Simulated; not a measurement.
# F4P6, PBE: a self-consistent calculation at fixed positions

Program: an electronic-structure code (development build), plane waves with its own PAW datasets. The cell is a known structure type with other elements put in, at an estimated volume. It was generated, and needn't be a real material.

## Input

Lengths are in Å, energies in eV and positions fractional. Keys for the starting density, mixing and convergence are left out.

```yaml
crystal:
  lattice:
    - [-3.834839, 0.0, 3.58385]
    - [3.834839, 0.0, 3.58385]
    - [0.0, 5.818884, 3.58385]
  atoms:
    - { symbol: F, position: [0.718, 0.282, 0.0] }
    - { symbol: F, position: [0.282, 0.718, 0.0] }
    - { symbol: F, position: [0.75, 0.25, 0.5] }
    - { symbol: F, position: [0.25, 0.75, 0.5] }
    - { symbol: P, position: [0.1333, 0.1333, 0.147] }
    - { symbol: P, position: [0.2803, 0.2803, 0.853] }
    - { symbol: P, position: [0.8667, 0.8667, 0.853] }
    - { symbol: P, position: [0.7197, 0.7197, 0.147] }
    - { symbol: P, position: [0.8519, 0.8519, 0.2962] }
    - { symbol: P, position: [0.1481, 0.1481, 0.7038] }
kpoints:
  mp_grid: { grid: [4, 4, 3], shift: [0.5, 0.5, 0.0] }
magnetization:
  spin_polarized: false
scf:
  occupations: { method: fermi_dirac }
  lower_state_search: "off"
hamiltonian:
  pseudopotentials: { kind: paw }
  xc: pbe
total_charge: -2
basis:
  ecutwfc: 420
```

## Result

- Free energy: -7734.5491 eV per cell, -773.4549 eV per atom (its zero depends on the PAW datasets)
- Energy extrapolated to zero smearing: -7734.4551 eV per cell
- Valence electrons: 60
- k-points at the start of the run: 16
- Spin: not polarised

Electrons near each atom are the smooth valence density's integral over a sphere (radii in Å: F 0.96, P 1.39). The spheres may overlap, only waves up to 11 Å⁻¹ are summed, and the values aren't ionic charges.

| Atom | Electrons |
|---|---|
| F 1 | 6.68 |
| F 2 | 6.68 |
| F 3 | 6.63 |
| F 4 | 6.63 |
| P 5 | 5.94 |
| P 6 | 5.94 |
| P 7 | 5.94 |
| P 8 | 5.94 |
| P 9 | 5.93 |
| P 10 | 5.93 |

Long-wave Fourier components of the smooth valence density, as its integral over the cell times exp(-iG·r), in electrons:

| h k l | d, Å | Re | Im |
|---|---|---|---|
| 0 0 1 | 5.819 | 6.95 | 0.00 |
| 1 0 0 | 4.776 | 4.60 | 0.00 |
| 1 0 1 | 4.776 | 4.60 | 0.00 |
| 0 1 0 | 4.776 | 4.60 | 0.00 |
| 0 1 1 | 4.776 | 4.60 | 0.00 |
| 1 -1 0 | 3.835 | -7.39 | 0.00 |
| 1 1 1 | 3.584 | -3.12 | 0.00 |
| 1 -1 1 | 3.202 | 4.90 | 0.00 |
| 1 -1 -1 | 3.202 | 4.90 | 0.00 |
| 0 1 2 | 3.117 | -5.28 | 0.00 |
| 0 1 -1 | 3.117 | -5.28 | 0.00 |
| 1 0 2 | 3.117 | -5.28 | 0.00 |
| 1 0 -1 | 3.117 | -5.28 | 0.00 |
| 1 1 0 | 3.051 | 17.6 | 0.00 |

This state isn't known to be the ground state.
